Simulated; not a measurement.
# Bi4Zn4, r2SCAN: a self-consistent calculation at fixed positions

Program: an electronic-structure code (development build), plane waves with its own PAW datasets. The cell is strained, with displaced atoms. It was generated, and needn't be a real material.

## Input

Lengths are in Å, energies in eV and positions fractional. Keys for the starting density, mixing and convergence are left out.

```yaml
crystal:
  lattice:
    - [6.828464, 4.100168, 0.046222]
    - [-2.252769, 4.059663, -0.025724]
    - [2.34584, 4.065512, 7.510431]
  atoms:
    - { symbol: Bi, position: [0.468188, 0.79248, 0.390162] }
    - { symbol: Bi, position: [0.968568, 0.300907, 0.385625] }
    - { symbol: Bi, position: [0.385351, 0.067288, 0.875609] }
    - { symbol: Bi, position: [0.899255, 0.55789, 0.882655] }
    - { symbol: Zn, position: [0.169766, 0.508983, 0.998936] }
    - { symbol: Zn, position: [0.648363, 0.008128, 0.006067] }
    - { symbol: Zn, position: [0.087797, 0.75547, 0.497077] }
    - { symbol: Zn, position: [0.588808, 0.248987, 0.499535] }
kpoints:
  mp_grid: { grid: [3, 4, 3], shift: [0.0, 0.5, 0.0] }
magnetization:
  spin_polarized: false
scf:
  occupations: { method: fermi_dirac }
  lower_state_search: "off"
hamiltonian:
  pseudopotentials: { kind: paw }
  xc: r2scan
basis:
  ecutwfc: 500
```

## Result

- Free energy: -62944.4009 eV per cell, -7868.0501 eV per atom (its zero depends on the PAW datasets)
- Energy extrapolated to zero smearing: -62944.2753 eV per cell
- Valence electrons: 108
- k-points at the start of the run: 18
- Spin: not polarised

Electrons near each atom are the smooth valence density's integral over a sphere (radii in Å: Bi 1.40, Zn 1.40). The spheres may overlap, only waves up to 11 Å⁻¹ are summed, and the values aren't ionic charges.

| Atom | Electrons |
|---|---|
| Bi 1 | 12.82 |
| Bi 2 | 12.82 |
| Bi 3 | 12.84 |
| Bi 4 | 12.78 |
| Zn 5 | 11.09 |
| Zn 6 | 11.01 |
| Zn 7 | 11.08 |
| Zn 8 | 11.11 |

Long-wave Fourier components of the smooth valence density, as its integral over the cell times exp(-iG·r), in electrons:

| h k l | d, Å | Re | Im |
|---|---|---|---|
| 0 0 1 | 7.499 | -1.00 | 0.49 |
| 1 0 1 | 7.066 | 1.01 | -1.20 |
| 1 0 0 | 6.997 | -0.50 | -1.68 |
| 0 1 0 | 4.447 | -0.38 | -0.39 |
| 0 1 1 | 4.418 | 0.03 | -0.42 |
| 1 0 2 | 4.256 | 0.76 | 1.13 |
| 1 0 -1 | 4.211 | -1.30 | -1.07 |
| 1 1 1 | 4.070 | -41.6 | -0.36 |
| 2 0 1 | 3.980 | -36.4 | -0.94 |
| 1 -1 0 | 3.950 | -40.1 | -0.80 |
| 0 0 2 | 3.750 | 41.5 | 38.2 |
| 1 1 0 | 3.583 | -18.8 | 7.61 |
| 1 1 2 | 3.571 | 23.2 | 9.06 |
| 2 0 2 | 3.533 | -21.5 | -9.67 |

This state isn't known to be the ground state.
